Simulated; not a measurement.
# Eu2Si2K2S8, a composed functional: a self-consistent calculation at fixed positions

Program: an electronic-structure code (development build), plane waves with its own PAW datasets. The cell is strained, with displaced atoms. It was generated, and needn't be a real material.

## Input

Lengths are in Å, energies in eV and positions fractional. Keys for the starting density, mixing and convergence are left out.

```yaml
crystal:
  lattice:
    - [6.410844, 0.094826, 0.02571]
    - [0.097128, 6.606293, -0.01006]
    - [-2.584048, -0.051168, 8.090928]
  atoms:
    - { symbol: Eu, position: [0.275204, 0.21327, 0.443542] }
    - { symbol: Eu, position: [0.723262, 0.713562, 0.549357] }
    - { symbol: Si, position: [0.722644, 0.179975, 0.316584] }
    - { symbol: Si, position: [0.282925, 0.676435, 0.681893] }
    - { symbol: K, position: [0.222777, 0.191907, 0.933191] }
    - { symbol: K, position: [0.778588, 0.689156, 0.062063] }
    - { symbol: S, position: [0.477643, 0.94259, 0.709901] }
    - { symbol: S, position: [0.52187, 0.446608, 0.293601] }
    - { symbol: S, position: [0.515904, 0.437287, 0.731376] }
    - { symbol: S, position: [0.47885, 0.942633, 0.275538] }
    - { symbol: S, position: [0.910242, 0.170696, 0.163273] }
    - { symbol: S, position: [0.089875, 0.681906, 0.834924] }
    - { symbol: S, position: [0.089924, 0.632166, 0.433825] }
    - { symbol: S, position: [0.916905, 0.133696, 0.563523] }
kpoints:
  mp_grid: { grid: [3, 3, 3], shift: [0.5, 0.5, 0.0] }
magnetization:
  spin_polarized: false
scf:
  occupations: { method: fermi_dirac, width: 0.1176 }
  lower_state_search: "off"
hamiltonian:
  pseudopotentials: { kind: paw }
  xc:
    exchange: { pbe: { weight: 1.0, kappa: 0.694, mu: 0.1609 } }
    correlation: { pbe: { weight: 1.0, beta: 0.0533 } }
basis:
  ecutwfc: 420
```

## Result

- Free energy: -28845.0244 eV per cell, -2060.3589 eV per atom (its zero depends on the PAW datasets)
- Energy extrapolated to zero smearing: -28843.9645 eV per cell
- Valence electrons: 108
- k-points at the start of the run: 14
- Spin: not polarised

Electrons near each atom are the smooth valence density's integral over a sphere (radii in Å: Eu 1.40, Si 1.40, K 1.40, S 1.32). The spheres may overlap, only waves up to 11 Å⁻¹ are summed, and the values aren't ionic charges.

| Atom | Electrons |
|---|---|
| Eu 1 | 14.70 |
| Eu 2 | 14.70 |
| Si 3 | 4.26 |
| Si 4 | 4.30 |
| K 5 | 7.82 |
| K 6 | 7.82 |
| S 7 | 5.43 |
| S 8 | 5.46 |
| S 9 | 5.44 |
| S 10 | 5.41 |
| S 11 | 5.49 |
| S 12 | 5.47 |
| S 13 | 5.43 |
| S 14 | 5.42 |

Long-wave Fourier components of the smooth valence density, as its integral over the cell times exp(-iG·r), in electrons:

| h k l | d, Å | Re | Im |
|---|---|---|---|
| 0 0 1 | 8.101 | -25.6 | -0.41 |
| 0 1 0 | 6.604 | 0.15 | 0.03 |
| 1 0 0 | 6.113 | -5.89 | -0.39 |
| 1 0 -1 | 5.786 | 3.22 | 0.21 |
| 0 1 -1 | 5.127 | 11.5 | 3.07 |
| 0 1 1 | 5.111 | -11.5 | -3.29 |
| 1 1 0 | 4.548 | -24.3 | -5.71 |
| 1 -1 0 | 4.427 | 24.7 | -5.55 |
| 1 1 -1 | 4.414 | 10.2 | -1.11 |
| 1 0 1 | 4.298 | 9.47 | 0.02 |
| 1 -1 -1 | 4.293 | -9.72 | -1.29 |
| 0 0 2 | 4.051 | 12.3 | 1.61 |
| 1 0 -2 | 3.970 | -12.5 | 1.45 |
| 1 1 1 | 3.631 | 7.77 | 0.08 |

This state isn't known to be the ground state.
